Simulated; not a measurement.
# As2FeH4Cl2, HSE06: a self-consistent calculation at fixed positions

Program: an electronic-structure code (development build), plane waves with its own PAW datasets. The cell is a known structure type with other elements put in, at an estimated volume. It was generated, and needn't be a real material.

## Input

Lengths are in Å, energies in eV and positions fractional. Keys for the starting density, mixing and convergence are left out.

```yaml
crystal:
  lattice:
    - [3.880572, 4.496111, 0.0]
    - [3.880572, -4.496111, 0.0]
    - [0.54966, 0.0, -3.814404]
  atoms:
    - { symbol: As, position: [0.2419, 0.7581, 0.0] }
    - { symbol: As, position: [0.7581, 0.2419, 0.0] }
    - { symbol: Fe, position: [0.0, 0.0, 0.0] }
    - { symbol: H, position: [0.3866, 0.7704, 0.8558] }
    - { symbol: H, position: [0.2296, 0.6134, 0.1442] }
    - { symbol: H, position: [0.6134, 0.2296, 0.1442] }
    - { symbol: H, position: [0.7704, 0.3866, 0.8558] }
    - { symbol: Cl, position: [0.2381, 0.2381, 0.4396] }
    - { symbol: Cl, position: [0.7619, 0.7619, 0.5604] }
kpoints:
  mp_grid: { grid: [2, 2, 3], shift: [0, 0, 0] }
magnetization:
  spin_polarized: false
scf:
  occupations: { method: cold, width: 0.0575 }
hamiltonian:
  pseudopotentials: { kind: paw }
  xc: hse06
basis:
  ecutwfc: 420
```

## Result

The hybrid ran on the mesh above. Its free energy and density were then corrected to a 3×3×5 mesh, by adding the change that a PBE run showed between the two meshes.

- Free energy: -16387.1262 eV per cell, -1820.7918 eV per atom (its zero depends on the PAW datasets)
- Valence electrons: 64
- k-points at the start of the run: 6
- Spin: not polarised

Electrons near each atom are the smooth valence density's integral over a sphere (radii in Å: As 1.40, Fe 1.40, H 0.66, Cl 1.28). The spheres may overlap, only waves up to 11 Å⁻¹ are summed, and the values aren't ionic charges.

| Atom | Electrons |
|---|---|
| As 1 | 15.48 |
| As 2 | 15.48 |
| Fe 3 | 15.66 |
| H 4 | 1.82 |
| H 5 | 1.82 |
| H 6 | 1.82 |
| H 7 | 1.82 |
| Cl 8 | 6.18 |
| Cl 9 | 6.18 |

Long-wave Fourier components of the smooth valence density, as its integral over the cell times exp(-iG·r), in electrons:

| h k l | d, Å | Re | Im |
|---|---|---|---|
| 0 1 0 | 5.841 | 15.5 | 0.00 |
| 1 0 0 | 5.841 | 15.5 | 0.00 |
| 1 -1 0 | 4.496 | -3.07 | 0.00 |
| 1 1 0 | 3.841 | 28.3 | 0.00 |
| 0 0 1 | 3.814 | 29.0 | 0.00 |
| 0 1 1 | 3.365 | 8.67 | 0.00 |
| 1 0 1 | 3.365 | 8.67 | 0.00 |
| 0 1 -1 | 3.046 | 14.6 | 0.00 |
| 1 0 -1 | 3.046 | 14.6 | 0.00 |
| 1 1 1 | 2.923 | 39.8 | 0.00 |
| 0 2 0 | 2.920 | -16.3 | 0.00 |
| 2 0 0 | 2.920 | -16.3 | 0.00 |
| 1 -1 1 | 2.909 | -16.0 | 0.00 |
| 1 -1 -1 | 2.909 | -16.0 | 0.00 |

This state isn't known to be the ground state.
